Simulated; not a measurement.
# ScAg2In, r2SCAN: a self-consistent calculation at fixed positions

Program: an electronic-structure code (development build), plane waves with its own PAW datasets. The cell is a known structure type with other elements put in, at an estimated volume. It was generated, and needn't be a real material.

## Input

Lengths are in Å, energies in eV and positions fractional. Keys for the starting density, mixing and convergence are left out.

```yaml
crystal:
  lattice:
    - [0.0, 3.398126, 3.398126]
    - [3.398126, 0.0, 3.398126]
    - [3.398126, 3.398126, 0.0]
  atoms:
    - { symbol: Sc, position: [0.5, 0.5, 0.5] }
    - { symbol: Ag, position: [0.25, 0.25, 0.25] }
    - { symbol: Ag, position: [0.75, 0.75, 0.75] }
    - { symbol: In, position: [0.0, 0.0, 0.0] }
kpoints:
  mp_grid: { grid: [5, 5, 5], shift: [0.0, 0.0, 0.0] }
magnetization:
  spin_polarized: false
scf:
  occupations: { method: fermi_dirac, width: 0.0173 }
  lower_state_search: "off"
hamiltonian:
  pseudopotentials: { kind: paw }
  xc: r2scan
basis:
  ecutwfc: 500
```

## Result

- Free energy: -22961.6369 eV per cell, -5740.4092 eV per atom (its zero depends on the PAW datasets)
- Energy extrapolated to zero smearing: -22961.6341 eV per cell
- Valence electrons: 62
- k-points at the start of the run: 10
- Spin: not polarised

Electrons near each atom are the smooth valence density's integral over a sphere (radii in Å: Sc 1.40, Ag 1.40, In 1.40). The spheres may overlap, only waves up to 11 Å⁻¹ are summed, and the values aren't ionic charges.

| Atom | Electrons |
|---|---|
| Sc 1 | 9.41 |
| Ag 2 | 18.16 |
| Ag 3 | 18.16 |
| In 4 | 11.51 |

Long-wave Fourier components of the smooth valence density, as its integral over the cell times exp(-iG·r), in electrons:

| h k l | d, Å | Re | Im |
|---|---|---|---|
| 0 0 1 | 3.924 | 1.63 | 0.00 |
| 0 1 0 | 3.924 | 1.63 | 0.00 |
| 1 0 0 | 3.924 | 1.63 | 0.00 |
| 1 1 1 | 3.924 | 1.63 | 0.00 |
| 0 1 1 | 3.398 | -12.2 | 0.00 |
| 1 0 1 | 3.398 | -12.2 | 0.00 |
| 1 1 0 | 3.398 | -12.2 | 0.00 |
| 0 1 -1 | 2.403 | 31.8 | 0.00 |
| 1 0 -1 | 2.403 | 31.8 | 0.00 |
| 1 1 2 | 2.403 | 31.8 | 0.00 |
| 1 2 1 | 2.403 | 31.8 | 0.00 |
| 1 -1 0 | 2.403 | 31.8 | 0.00 |
| 2 1 1 | 2.403 | 31.8 | 0.00 |
| 0 1 2 | 2.049 | 0.68 | 0.00 |

This state isn't known to be the ground state.
